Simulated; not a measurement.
# KP2Mn2, a composed functional: a self-consistent calculation at fixed positions

Program: an electronic-structure code (development build), plane waves with its own PAW datasets. The cell is a known structure type with other elements put in, then strained and with its atoms displaced. It was generated, and needn't be a real material.

## Input

Lengths are in Å, energies in eV and positions fractional. Keys for the starting density, mixing and convergence are left out.

```yaml
crystal:
  lattice:
    - [0.088981, 4.111395, -0.040988]
    - [4.020356, 0.088981, 0.015186]
    - [2.030103, 2.166493, -6.620701]
  atoms:
    - { symbol: K, position: [0.009192, 0.984815, 0.954105] }
    - { symbol: P, position: [0.295897, 0.387582, 0.31118] }
    - { symbol: P, position: [0.659119, 0.619211, 0.702638] }
    - { symbol: Mn, position: [0.81636, 0.203776, 0.500313] }
    - { symbol: Mn, position: [0.143132, 0.751781, 0.500161] }
kpoints:
  mp_grid: { grid: [5, 5, 3], shift: [0.0, 0.0, 0.5] }
magnetization:
  spin_polarized: false
scf:
  occupations: { method: fermi_dirac, width: 0.1347 }
  lower_state_search: "off"
hamiltonian:
  pseudopotentials: { kind: paw }
  xc: { exchange: { slater: 0.51, rpbe: 0.49 }, correlation: pbe }
basis:
  ecutwfc: 420
```

## Result

- Free energy: -10692.7246 eV per cell, -2138.5449 eV per atom (its zero depends on the PAW datasets)
- Energy extrapolated to zero smearing: -10692.5442 eV per cell
- Valence electrons: 49
- k-points at the start of the run: 38
- Spin: not polarised

Electrons near each atom are the smooth valence density's integral over a sphere (radii in Å: K 1.40, P 1.39, Mn 1.40). The spheres may overlap, only waves up to 11 Å⁻¹ are summed, and the values aren't ionic charges.

| Atom | Electrons |
|---|---|
| K 1 | 7.84 |
| P 2 | 4.81 |
| P 3 | 4.76 |
| Mn 4 | 14.96 |
| Mn 5 | 15.03 |

Long-wave Fourier components of the smooth valence density, as its integral over the cell times exp(-iG·r), in electrons:

| h k l | d, Å | Re | Im |
|---|---|---|---|
| 0 0 1 | 6.607 | -22.9 | 2.36 |
| 1 0 1 | 3.945 | -10.4 | -0.55 |
| 1 0 0 | 3.900 | 16.2 | 0.91 |
| 0 1 0 | 3.852 | 5.55 | 1.17 |
| 0 1 1 | 3.835 | 0.12 | 1.91 |
| 0 0 2 | 3.303 | 23.1 | 3.19 |
| 1 0 2 | 3.035 | 18.5 | 4.03 |
| 0 1 -1 | 2.980 | 4.84 | -1.35 |
| 1 0 -1 | 2.974 | -2.78 | -2.44 |
| 0 1 2 | 2.956 | 10.2 | 3.11 |
| 1 1 1 | 2.937 | -10.2 | -3.14 |
| 1 -1 0 | 2.811 | -7.76 | -0.05 |
| 1 1 2 | 2.692 | 19.9 | 7.25 |
| 1 1 0 | 2.675 | 20.7 | 4.78 |

This state isn't known to be the ground state.
